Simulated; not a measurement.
# Na, a composed functional: a self-consistent calculation at fixed positions

Program: an electronic-structure code (development build), plane waves with its own PAW datasets. The cell is a known structure type with other elements put in, at an estimated volume. It was generated, and needn't be a real material.

## Input

Lengths are in Å, energies in eV and positions fractional. Keys for the starting density, mixing and convergence are left out.

```yaml
crystal:
  lattice:
    - [0.0, 2.228493, 2.228493]
    - [2.228493, 0.0, 2.228493]
    - [2.228493, 2.228493, 0.0]
  atoms:
    - { symbol: Na, position: [0.0, 0.0, 0.0] }
kpoints:
  mp_grid: { grid: [7, 7, 7], shift: [0.0, 0.0, 0.0] }
magnetization:
  spin_polarized: false
scf:
  occupations: { method: methfessel_paxton, width: 0.0137 }
  lower_state_search: "off"
hamiltonian:
  pseudopotentials: { kind: paw }
  xc: { exchange: { pbe: 0.17, slater: 0.83 }, correlation: pbe }
basis:
  ecutwfc: 420
```

## Result

- Free energy: -1460.2234 eV per cell, -1460.2234 eV per atom (its zero depends on the PAW datasets)
- Energy extrapolated to zero smearing: -1460.2234 eV per cell
- Valence electrons: 9
- k-points at the start of the run: 20
- Spin: not polarised

Electrons near each atom are the smooth valence density's integral over a sphere (radii in Å: Na 1.40). The spheres may overlap, only waves up to 11 Å⁻¹ are summed, and the values aren't ionic charges.

| Atom | Electrons |
|---|---|
| Na 1 | 8.39 |

Long-wave Fourier components of the smooth valence density, as its integral over the cell times exp(-iG·r), in electrons:

| h k l | d, Å | Re | Im |
|---|---|---|---|
| 0 0 1 | 2.573 | 6.17 | 0.00 |
| 0 1 0 | 2.573 | 6.17 | 0.00 |
| 1 0 0 | 2.573 | 6.17 | 0.00 |
| 1 1 1 | 2.573 | 6.17 | 0.00 |
| 0 1 1 | 2.228 | 5.72 | 0.00 |
| 1 0 1 | 2.228 | 5.72 | 0.00 |
| 1 1 0 | 2.228 | 5.72 | 0.00 |
| 0 1 -1 | 1.576 | 4.23 | 0.00 |
| 1 0 -1 | 1.576 | 4.23 | 0.00 |
| 1 1 2 | 1.576 | 4.23 | 0.00 |
| 1 -1 0 | 1.576 | 4.23 | 0.00 |
| 1 2 1 | 1.576 | 4.23 | 0.00 |
| 2 1 1 | 1.576 | 4.23 | 0.00 |
| 0 1 2 | 1.344 | 3.38 | 0.00 |

This state isn't known to be the ground state.
